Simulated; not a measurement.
# InHg, a composed functional: a self-consistent calculation at fixed positions

Program: an electronic-structure code (development build), plane waves with its own PAW datasets. The cell is a slab in vacuum. It was generated, and needn't be a real material.

## Input

Lengths are in Å, energies in eV and positions fractional. Keys for the starting density, mixing and convergence are left out.

```yaml
crystal:
  lattice:
    - [3.444005, 0.0, 0.0]
    - [-1.691037, 3.055177, 0.0]
    - [0.0, 0.0, 19.02515266]
  atoms:
    - { symbol: In, position: [0.397427, 0.556396, 0.44677697] }
    - { symbol: Hg, position: [0.661144, 0.169688, 0.55322303] }
kpoints:
  mp_grid: { grid: [6, 6, 1], shift: [0.0, 0.0, 0.0] }
magnetization:
  spin_polarized: false
scf:
  occupations: { method: fermi_dirac, width: 0.0266 }
  lower_state_search: "off"
hamiltonian:
  pseudopotentials: { kind: paw }
  xc:
    exchange: { pbe: { weight: 1.0, kappa: 0.522, mu: 0.1046 } }
    correlation: pbe
efield:
  axis: 3
  dipole_correction: true
basis:
  ecutwfc: 420
```

## Result

- Free energy: -19111.5186 eV per cell, -9555.7593 eV per atom (its zero depends on the PAW datasets)
- Energy extrapolated to zero smearing: -19111.5172 eV per cell
- Valence electrons: 33
- k-points at the start of the run: 20
- Spin: not polarised

Electrons near each atom are the smooth valence density's integral over a sphere (radii in Å: In 1.40, Hg 1.40). The spheres may overlap, only waves up to 11 Å⁻¹ are summed, and the values aren't ionic charges.

| Atom | Electrons |
|---|---|
| In 1 | 11.40 |
| Hg 2 | 18.57 |

Long-wave Fourier components of the smooth valence density, as its integral over the cell times exp(-iG·r), in electrons:

| h k l | d, Å | Re | Im |
|---|---|---|---|
| 0 0 1 | 19.025 | -30.7 | 2.29 |
| 0 0 2 | 9.513 | 24.4 | -4.23 |
| 0 0 3 | 6.342 | -15.6 | 5.53 |
| 0 0 4 | 4.756 | 6.13 | -6.03 |
| 0 0 5 | 3.805 | 2.39 | 5.71 |
| 0 0 6 | 3.171 | -8.87 | -4.72 |
| 0 1 0 | 3.055 | -1.02 | -8.43 |
| 0 1 1 | 3.017 | 5.39 | 12.2 |
| 0 1 -1 | 3.017 | -3.48 | 3.60 |
| 1 0 0 | 3.013 | -12.6 | 6.09 |
| 1 -1 0 | 2.987 | -8.36 | 5.61 |
| 1 0 1 | 2.976 | 6.93 | -5.90 |
| 1 0 -1 | 2.976 | 16.7 | -5.49 |
| 1 -1 1 | 2.951 | 10.1 | -10.6 |

This state isn't known to be the ground state.
